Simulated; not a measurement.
# Cl11Ru4, PBEsol: a self-consistent calculation at fixed positions

Program: an electronic-structure code (development build), plane waves with its own PAW datasets. The cell is a crystal's, with a point defect. It was generated, and needn't be a real material.

## Input

Lengths are in Å, energies in eV and positions fractional. Keys for the starting density, mixing and convergence are left out.

```yaml
crystal:
  lattice:
    - [10.358056, 0.038475, -0.045991]
    - [0.020496, 5.533914, -0.014963]
    - [-0.026553, -0.016217, 5.996945]
  atoms:
    - { symbol: Cl, position: [0.598453, 0.25714, 0.596571] }
    - { symbol: Cl, position: [0.897271, 0.24372, 0.591039] }
    - { symbol: Cl, position: [0.106443, 0.750256, 0.413944] }
    - { symbol: Ru, position: [0.250213, 0.021046, 0.253093] }
    - { symbol: Ru, position: [0.245944, 0.484656, 0.255825] }
    - { symbol: Ru, position: [0.75323, 0.982641, 0.744444] }
    - { symbol: Ru, position: [0.745487, 0.516788, 0.745652] }
    - { symbol: Cl, position: [0.407437, 0.247185, 0.097972] }
    - { symbol: Cl, position: [0.092922, 0.253024, 0.09617] }
    - { symbol: Cl, position: [0.909414, 0.743014, 0.897707] }
    - { symbol: Cl, position: [0.594988, 0.745536, 0.894496] }
    - { symbol: Cl, position: [0.250775, 0.239182, 0.568415] }
    - { symbol: Cl, position: [0.744804, 0.753685, 0.429435] }
    - { symbol: Cl, position: [0.247373, 0.75589, 0.947263] }
    - { symbol: Cl, position: [0.751921, 0.249919, 0.048521] }
kpoints:
  mp_grid: { grid: [2, 3, 3], shift: [0.5, 0.5, 0.5] }
magnetization:
  spin_polarized: false
scf:
  occupations: { method: gaussian, width: 0.0224 }
  lower_state_search: "off"
hamiltonian:
  pseudopotentials: { kind: paw }
  xc: pbesol
total_charge: -1
basis:
  ecutwfc: 420
```

## Result

- Free energy: -34934.6261 eV per cell, -2328.9751 eV per atom (its zero depends on the PAW datasets)
- Energy extrapolated to zero smearing: -34934.6231 eV per cell
- Valence electrons: 142
- k-points at the start of the run: 9
- Spin: not polarised

Electrons near each atom are the smooth valence density's integral over a sphere (radii in Å: Cl 1.28, Ru 1.40). The spheres may overlap, only waves up to 11 Å⁻¹ are summed, and the values aren't ionic charges.

| Atom | Electrons |
|---|---|
| Cl 1 | 6.33 |
| Cl 2 | 6.33 |
| Cl 3 | 6.34 |
| Ru 4 | 15.55 |
| Ru 5 | 15.49 |
| Ru 6 | 15.66 |
| Ru 7 | 15.72 |
| Cl 8 | 6.34 |
| Cl 9 | 6.35 |
| Cl 10 | 6.36 |
| Cl 11 | 6.42 |
| Cl 12 | 6.36 |
| Cl 13 | 6.35 |
| Cl 14 | 6.28 |
| Cl 15 | 6.30 |

Long-wave Fourier components of the smooth valence density, as its integral over the cell times exp(-iG·r), in electrons:

| h k l | d, Å | Re | Im |
|---|---|---|---|
| 1 0 0 | 10.357 | 5.36 | 3.74 |
| 0 0 1 | 5.997 | 3.03 | 4.00 |
| 0 1 0 | 5.534 | 0.23 | -5.89 |
| 1 0 -1 | 5.210 | 54.0 | 0.07 |
| 2 0 0 | 5.179 | -61.5 | -6.64 |
| 1 0 1 | 5.170 | -60.5 | -5.42 |
| 1 1 0 | 4.896 | -7.48 | 3.66 |
| 1 -1 0 | 4.866 | 8.28 | -4.87 |
| 0 1 -1 | 4.078 | 7.41 | 3.67 |
| 0 1 1 | 4.056 | -8.14 | 3.56 |
| 2 0 -1 | 3.937 | 6.10 | 2.81 |
| 2 0 1 | 3.902 | 1.02 | 5.06 |
| 1 1 -1 | 3.809 | -0.38 | -5.95 |
| 2 1 0 | 3.795 | 4.46 | 0.64 |

This state isn't known to be the ground state.
